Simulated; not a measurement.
# Rh2SnV, PBE with spin-orbit coupling: a self-consistent calculation at fixed positions

Program: an electronic-structure code (development build), plane waves with its own PAW datasets. The cell is a known structure type with other elements put in, at an estimated volume. It was generated, and needn't be a real material.

## Input

Lengths are in Å, energies in eV and positions fractional. Keys for the starting density, mixing and convergence are left out.

```yaml
crystal:
  lattice:
    - [0.0, 3.11884369, 3.11884369]
    - [3.11884369, 0.0, 3.11884369]
    - [3.11884369, 3.11884369, 0.0]
  atoms:
    - { symbol: Rh, position: [0.25, 0.25, 0.25], spin: 1, spin_axis: [0.0, 0.70711, 0.70711] }
    - { symbol: Rh, position: [0.75, 0.75, 0.75], spin: 1, spin_axis: [0.0, 0.70711, 0.70711] }
    - { symbol: Sn, position: [0.5, 0.5, 0.5] }
    - { symbol: V, position: [0.0, 0.0, 0.0], spin: 2, spin_axis: [0.0, 0.70711, 0.70711] }
kpoints:
  mp_grid: { grid: [5, 5, 5], shift: [0.0, 0.0, 0.0] }
magnetization:
  noncollinear: true
  spin_orbit: true
scf:
  occupations: { method: fermi_dirac, width: 0.0171 }
hamiltonian:
  pseudopotentials: { kind: paw_fr }
  xc: pbe
basis:
  ecutwfc: 420
```

## Result

- Free energy: -21749.4416 eV per cell, -5437.3604 eV per atom (its zero depends on the PAW datasets)
- Energy extrapolated to zero smearing: -21749.4408 eV per cell
- Valence electrons: 61
- k-points at the start of the run: 27
- Spin: spinor wavefunctions
- Total spin moment of the cell: about (0.0, 1.9, 1.9) μB

Electrons near each atom are the smooth valence density's integral over a sphere (radii in Å: Rh 1.40, Sn 1.40, V 1.40). The spheres may overlap, only waves up to 11 Å⁻¹ are summed, and the values aren't ionic charges. The spin moments are the program's own, under a smooth weight round each atom that overlaps its neighbours', so an atom can show some of a neighbour's spin and they needn't add up to the total.

| Atom | Electrons | Spin moment (x, y, z), μB |
|---|---|---|
| Rh 1 | 16.43 | 0.00, 0.29, 0.29 |
| Rh 2 | 16.43 | 0.00, 0.29, 0.29 |
| Sn 3 | 12.58 | 0.00, 0.01, 0.01 |
| V 4 | 12.21 | 0.00, 1.09, 1.09 |

Long-wave Fourier components of the smooth valence density, as the integral over the cell of the density times exp(-iG·r), in electrons:

| h k l | d, Å | Re | Im |
|---|---|---|---|
| 0 1 1 | 3.119 | -5.17 | 0.00 |
| 1 0 1 | 3.119 | -5.17 | 0.00 |
| 1 1 0 | 3.119 | -5.17 | 0.00 |
| 1 1 2 | 2.205 | 27.6 | 0.00 |
| 1 2 1 | 2.205 | 27.6 | 0.00 |
| 1 -1 0 | 2.205 | 27.6 | 0.00 |
| 2 1 1 | 2.205 | 27.6 | 0.00 |
| 0 1 -1 | 2.205 | 27.6 | 0.00 |
| 1 0 -1 | 2.205 | 27.6 | 0.00 |
| 2 2 1 | 1.881 | 0.51 | 0.00 |
| 0 2 1 | 1.881 | 0.51 | 0.00 |
| 1 1 -1 | 1.881 | 0.51 | 0.00 |
| 1 2 0 | 1.881 | 0.51 | 0.00 |
| 1 2 2 | 1.881 | 0.51 | 0.00 |

This state isn't known to be the ground state.
